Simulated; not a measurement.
# Ce4Ru8, PBE: a self-consistent calculation at fixed positions

Program: an electronic-structure code (development build), plane waves with its own PAW datasets. The cell matches entry 1541239 of the Crystallography Open Database, at 0.977 times its volume per atom.

## Input

Lengths are in Å, energies in eV and positions fractional. Keys for the starting density, mixing and convergence are left out.

```yaml
crystal:
  lattice:
    - [3.77096023, 3.77096023, 7.54192046]
    - [-3.77096023, 3.77096023, 0.0]
    - [3.77096023, 3.77096023, 0.0]
  atoms:
    - { symbol: Ce, position: [0.0, 0.0, 0.0] }
    - { symbol: Ce, position: [0.5, 0.5, 0.0] }
    - { symbol: Ce, position: [0.25, 0.0, 0.25] }
    - { symbol: Ce, position: [0.75, 0.5, 0.25] }
    - { symbol: Ru, position: [0.125, 0.5, 0.625] }
    - { symbol: Ru, position: [0.625, 0.0, 0.625] }
    - { symbol: Ru, position: [0.375, 0.75, 0.625] }
    - { symbol: Ru, position: [0.875, 0.25, 0.625] }
    - { symbol: Ru, position: [0.125, 0.5, 0.125] }
    - { symbol: Ru, position: [0.625, 0.0, 0.125] }
    - { symbol: Ru, position: [0.375, 0.25, 0.625] }
    - { symbol: Ru, position: [0.875, 0.75, 0.625] }
kpoints:
  mp_grid: { grid: [3, 4, 4], shift: [0.5, 0.5, 0.0] }
magnetization:
  spin_polarized: true
scf:
  occupations: { method: gaussian, width: 0.131 }
hamiltonian:
  pseudopotentials: { kind: paw }
  xc: pbe
basis:
  ecutwfc: 420
```

## Result

- Free energy: -73334.9988 eV per cell, -6111.2499 eV per atom (its zero depends on the PAW datasets)
- Energy extrapolated to zero smearing: -73334.9203 eV per cell
- Valence electrons: 176
- k-points at the start of the run: 14
- Spin: collinear, with every site's spin moment under 0.01 μB

Electrons near each atom are the smooth valence density's integral over a sphere (radii in Å: Ce 1.40, Ru 1.40). The spheres may overlap, only waves up to 11 Å⁻¹ are summed, and the values aren't ionic charges.

| Atom | Electrons |
|---|---|
| Ce 1 | 9.51 |
| Ce 2 | 9.51 |
| Ce 3 | 9.51 |
| Ce 4 | 9.51 |
| Ru 5 | 15.29 |
| Ru 6 | 15.29 |
| Ru 7 | 15.30 |
| Ru 8 | 15.30 |
| Ru 9 | 15.29 |
| Ru 10 | 15.29 |
| Ru 11 | 15.30 |
| Ru 12 | 15.30 |

Long-wave Fourier components of the smooth valence density, as its integral over the cell times exp(-iG·r), in electrons:

| h k l | d, Å | Re | Im |
|---|---|---|---|
| 1 1 0 | 4.354 | -20.4 | 20.4 |
| 1 -1 0 | 4.354 | -20.4 | 20.4 |
| 0 0 1 | 4.354 | -20.4 | 20.4 |
| 2 0 1 | 4.354 | -20.4 | -20.4 |
| 0 2 0 | 2.667 | 14.2 | 0.00 |
| 1 1 -1 | 2.667 | 14.2 | 0.00 |
| 1 -1 -1 | 2.667 | 14.2 | 0.00 |
| 2 0 2 | 2.667 | 14.2 | 0.00 |
| 3 1 1 | 2.667 | 14.2 | 0.00 |
| 3 -1 1 | 2.667 | 14.2 | 0.00 |
| 0 2 1 | 2.274 | 24.7 | -24.7 |
| 2 0 -1 | 2.274 | 24.7 | -24.7 |
| 2 2 1 | 2.274 | 24.7 | 24.7 |
| 2 -2 1 | 2.274 | 24.7 | 24.7 |

This state isn't known to be the ground state. An open f shell has many self-consistent states, and a run often ends in a higher one.
